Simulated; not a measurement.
# Sn2Ca4, r2SCAN: a self-consistent calculation at fixed positions

Program: an electronic-structure code (development build), plane waves with its own PAW datasets. The cell is a known structure type with other elements put in, at an estimated volume. It was generated, and needn't be a real material.

## Input

Lengths are in Å, energies in eV and positions fractional. Keys for the starting density, mixing and convergence are left out.

```yaml
crystal:
  lattice:
    - [0.0, 3.801239, 3.801239]
    - [3.801239, 0.0, 3.801239]
    - [3.801239, 3.801239, 0.0]
  atoms:
    - { symbol: Sn, position: [0.0, 0.0, 0.0] }
    - { symbol: Sn, position: [0.25, 0.25, 0.25] }
    - { symbol: Ca, position: [0.625, 0.625, 0.625] }
    - { symbol: Ca, position: [0.125, 0.625, 0.625] }
    - { symbol: Ca, position: [0.625, 0.625, 0.125] }
    - { symbol: Ca, position: [0.625, 0.125, 0.625] }
kpoints:
  mp_grid: { grid: [4, 4, 4], shift: [0.0, 0.0, 0.0] }
magnetization:
  spin_polarized: false
scf:
  occupations: { method: cold, width: 0.1809 }
  lower_state_search: "off"
hamiltonian:
  pseudopotentials: { kind: paw }
  xc: r2scan
basis:
  ecutwfc: 500
```

## Result

- Free energy: -19357.4935 eV per cell, -3226.2489 eV per atom (its zero depends on the PAW datasets)
- Energy extrapolated to zero smearing: -19357.4996 eV per cell
- Valence electrons: 68
- k-points at the start of the run: 8
- Spin: not polarised

Electrons near each atom are the smooth valence density's integral over a sphere (radii in Å: Sn 1.40, Ca 1.40). The spheres may overlap, only waves up to 11 Å⁻¹ are summed, and the values aren't ionic charges.

| Atom | Electrons |
|---|---|
| Sn 1 | 12.54 |
| Sn 2 | 12.54 |
| Ca 3 | 9.08 |
| Ca 4 | 9.08 |
| Ca 5 | 9.08 |
| Ca 6 | 9.08 |

Long-wave Fourier components of the smooth valence density, as the integral over the cell of the density times exp(-iG·r), in electrons:

| h k l | d, Å | Re | Im |
|---|---|---|---|
| 0 1 0 | 4.389 | 0.23 | -0.23 |
| 1 0 0 | 4.389 | 0.23 | -0.23 |
| 1 1 1 | 4.389 | 0.23 | 0.23 |
| 0 0 1 | 4.389 | 0.23 | -0.23 |
| 1 1 2 | 2.688 | 14.9 | 0.00 |
| 1 2 1 | 2.688 | 14.9 | 0.00 |
| 1 -1 0 | 2.688 | 14.9 | 0.00 |
| 2 1 1 | 2.688 | 14.9 | 0.00 |
| 0 1 -1 | 2.688 | 14.9 | 0.00 |
| 1 0 -1 | 2.688 | 14.9 | 0.00 |
| 0 1 2 | 2.292 | 12.2 | 12.2 |
| 0 2 1 | 2.292 | 12.2 | 12.2 |
| 1 0 2 | 2.292 | 12.2 | 12.2 |
| 1 2 2 | 2.292 | 12.2 | -12.2 |

This state isn't known to be the ground state.
